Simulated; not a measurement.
# Ag2YbIn, PBE: a self-consistent calculation at fixed positions

Program: an electronic-structure code (development build), plane waves with its own PAW datasets. The cell is a known structure type with other elements put in, at an estimated volume. It was generated, and needn't be a real material.

## Input

Lengths are in Å, energies in eV and positions fractional. Keys for the starting density, mixing and convergence are left out.

```yaml
crystal:
  lattice:
    - [0.0, 3.455183, 3.455183]
    - [3.455183, 0.0, 3.455183]
    - [3.455183, 3.455183, 0.0]
  atoms:
    - { symbol: Ag, position: [0.25, 0.25, 0.25] }
    - { symbol: Ag, position: [0.75, 0.75, 0.75] }
    - { symbol: Yb, position: [0.0, 0.0, 0.0] }
    - { symbol: In, position: [0.5, 0.5, 0.5] }
kpoints:
  mp_grid: { grid: [5, 5, 5], shift: [0.0, 0.0, 0.0] }
magnetization:
  spin_polarized: false
scf:
  occupations: { method: methfessel_paxton, width: 0.1011 }
  lower_state_search: "off"
hamiltonian:
  pseudopotentials: { kind: paw }
  xc: pbe
basis:
  ecutwfc: 420
```

## Result

- Free energy: -34575.0717 eV per cell, -8643.7679 eV per atom (its zero depends on the PAW datasets)
- Energy extrapolated to zero smearing: -34575.0836 eV per cell
- Valence electrons: 75
- k-points at the start of the run: 10
- Spin: not polarised

Electrons near each atom are the smooth valence density's integral over a sphere (radii in Å: Ag 1.40, Yb 1.40, In 1.40). The spheres may overlap, only waves up to 11 Å⁻¹ are summed, and the values aren't ionic charges.

| Atom | Electrons |
|---|---|
| Ag 1 | 18.13 |
| Ag 2 | 18.13 |
| Yb 3 | 22.11 |
| In 4 | 11.50 |

Long-wave Fourier components of the smooth valence density, as its integral over the cell times exp(-iG·r), in electrons:

| h k l | d, Å | Re | Im |
|---|---|---|---|
| 1 1 1 | 3.990 | 9.59 | 0.00 |
| 0 0 1 | 3.990 | 9.59 | 0.00 |
| 0 1 0 | 3.990 | 9.59 | 0.00 |
| 1 0 0 | 3.990 | 9.59 | 0.00 |
| 0 1 1 | 3.455 | -1.49 | 0.00 |
| 1 0 1 | 3.455 | -1.49 | 0.00 |
| 1 1 0 | 3.455 | -1.49 | 0.00 |
| 1 1 2 | 2.443 | 41.5 | 0.00 |
| 1 -1 0 | 2.443 | 41.5 | 0.00 |
| 0 1 -1 | 2.443 | 41.5 | 0.00 |
| 1 0 -1 | 2.443 | 41.5 | 0.00 |
| 1 2 1 | 2.443 | 41.5 | 0.00 |
| 2 1 1 | 2.443 | 41.5 | 0.00 |
| 0 2 1 | 2.084 | 7.46 | 0.00 |

This state isn't known to be the ground state.
